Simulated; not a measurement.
# Tl4O6H2, PBE: a self-consistent calculation at fixed positions

Program: an electronic-structure code (development build), plane waves with its own PAW datasets. The cell is a known structure type with other elements put in, then strained and with its atoms displaced. It was generated, and needn't be a real material.

## Input

Lengths are in Å, energies in eV and positions fractional. Keys for the starting density, mixing and convergence are left out.

```yaml
crystal:
  lattice:
    - [-0.003317, 5.19725, 0.001409]
    - [6.060564, -2.602495, -0.005169]
    - [-2.202045, 2.598365, -6.154292]
  atoms:
    - { symbol: Tl, position: [0.060377, 0.820375, 0.691044] }
    - { symbol: Tl, position: [0.935658, 0.180496, 0.312063] }
    - { symbol: Tl, position: [0.364825, 0.473732, 0.738788] }
    - { symbol: Tl, position: [0.637144, 0.532556, 0.257334] }
    - { symbol: O, position: [0.384392, 0.196929, 0.998127] }
    - { symbol: O, position: [0.175845, 0.809163, 0.006715] }
    - { symbol: O, position: [0.619236, 0.801143, 0.00595] }
    - { symbol: O, position: [0.819957, 0.201252, 0.998147] }
    - { symbol: O, position: [0.664543, 0.999704, 0.681456] }
    - { symbol: O, position: [0.346674, 0.997841, 0.317441] }
    - { symbol: H, position: [0.617096, 0.132061, 0.895423] }
    - { symbol: H, position: [0.379297, 0.868642, 0.10954] }
kpoints:
  mp_grid: { grid: [4, 3, 3], shift: [0.0, 0.5, 0.0] }
magnetization:
  spin_polarized: false
scf:
  occupations: { method: fermi_dirac }
  lower_state_search: "off"
hamiltonian:
  pseudopotentials: { kind: paw }
  xc: pbe
basis:
  ecutwfc: 420
```

## Result

- Free energy: -49195.7722 eV per cell, -4099.6477 eV per atom (its zero depends on the PAW datasets)
- Energy extrapolated to zero smearing: -49195.5391 eV per cell
- Valence electrons: 90
- k-points at the start of the run: 19
- Spin: not polarised

Electrons near each atom are the smooth valence density's integral over a sphere (radii in Å: Tl 1.40, O 0.95, H 0.66). The spheres may overlap, only waves up to 11 Å⁻¹ are summed, and the values aren't ionic charges.

| Atom | Electrons |
|---|---|
| Tl 1 | 11.06 |
| Tl 2 | 11.06 |
| Tl 3 | 11.13 |
| Tl 4 | 11.13 |
| O 5 | 5.43 |
| O 6 | 5.41 |
| O 7 | 5.42 |
| O 8 | 5.42 |
| O 9 | 5.36 |
| O 10 | 5.37 |
| H 11 | 0.73 |
| H 12 | 0.71 |

Long-wave Fourier components of the smooth valence density, as its integral over the cell times exp(-iG·r), in electrons:

| h k l | d, Å | Re | Im |
|---|---|---|---|
| 0 0 1 | 6.157 | 9.76 | -0.29 |
| 0 1 0 | 5.707 | 7.83 | 0.37 |
| 0 1 -1 | 5.132 | 13.3 | 0.17 |
| 1 -1 1 | 4.638 | -5.33 | -0.38 |
| 1 0 0 | 4.635 | -4.96 | 0.65 |
| 1 -1 0 | 4.225 | 5.00 | 0.04 |
| 1 0 1 | 4.221 | 4.48 | 0.45 |
| 0 1 1 | 3.622 | -8.39 | -0.08 |
| 1 0 -1 | 3.339 | -15.1 | -0.28 |
| 1 -1 2 | 3.338 | -15.3 | -0.98 |
| 0 1 -2 | 3.195 | -0.53 | -0.82 |
| 1 -2 1 | 3.191 | 14.8 | -0.18 |
| 1 1 0 | 3.187 | 14.3 | -0.09 |
| 0 0 2 | 3.078 | -11.8 | -0.69 |

This state isn't known to be the ground state.
